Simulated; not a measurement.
# O2HgCs2, PBE: a self-consistent calculation at fixed positions

Program: an electronic-structure code (development build), plane waves with its own PAW datasets. The cell is strained, with displaced atoms. It was generated, and needn't be a real material.

## Input

Lengths are in Å, energies in eV and positions fractional. Keys for the starting density, mixing and convergence are left out.

```yaml
crystal:
  lattice:
    - [0.016771, 4.397659, 0.09367]
    - [4.378121, 0.016771, -0.016715]
    - [2.225324, 2.050991, -6.950325]
  atoms:
    - { symbol: O, position: [0.129807, 0.138667, 0.725826] }
    - { symbol: O, position: [0.861584, 0.866339, 0.272769] }
    - { symbol: Hg, position: [0.01195, 0.998571, 0.990482] }
    - { symbol: Cs, position: [0.341524, 0.350459, 0.317971] }
    - { symbol: Cs, position: [0.656073, 0.655183, 0.681289] }
kpoints:
  mp_grid: { grid: [4, 4, 3], shift: [0.0, 0.0, 0.0] }
magnetization:
  spin_polarized: false
scf:
  occupations: { method: fermi_dirac }
  lower_state_search: "off"
hamiltonian:
  pseudopotentials: { kind: paw }
  xc: pbe
basis:
  ecutwfc: 420
```

## Result

- Free energy: -26289.7881 eV per cell, -5257.9576 eV per atom (its zero depends on the PAW datasets)
- Energy extrapolated to zero smearing: -26289.7881 eV per cell
- Valence electrons: 50
- k-points at the start of the run: 26
- Spin: not polarised

Electrons near each atom are the smooth valence density's integral over a sphere (radii in Å: O 0.95, Hg 1.40, Cs 1.40). The spheres may overlap, only waves up to 11 Å⁻¹ are summed, and the values aren't ionic charges.

| Atom | Electrons |
|---|---|
| O 1 | 5.67 |
| O 2 | 5.58 |
| Hg 3 | 19.08 |
| Cs 4 | 6.71 |
| Cs 5 | 6.72 |

Long-wave Fourier components of the smooth valence density, as the integral over the cell of the density times exp(-iG·r), in electrons:

| h k l | d, Å | Re | Im |
|---|---|---|---|
| 0 0 1 | 6.984 | 10.3 | 1.01 |
| 1 0 0 | 4.245 | 17.1 | -1.01 |
| 0 1 1 | 4.187 | 17.3 | 1.05 |
| 0 1 0 | 4.168 | 16.7 | 0.14 |
| 1 0 1 | 4.140 | 17.0 | -0.08 |
| 0 0 2 | 3.492 | -1.07 | 1.54 |
| 1 0 -1 | 3.268 | 12.1 | -1.92 |
| 0 1 2 | 3.202 | 11.7 | 1.64 |
| 0 1 -1 | 3.177 | 11.6 | -0.61 |
| 1 0 2 | 3.128 | 11.3 | 0.35 |
| 1 1 1 | 3.114 | 28.5 | 0.01 |
| 1 -1 0 | 3.089 | 28.2 | -0.52 |
| 1 1 0 | 2.871 | 8.80 | -0.79 |
| 1 -1 -1 | 2.864 | 8.21 | -1.82 |

This state isn't known to be the ground state.
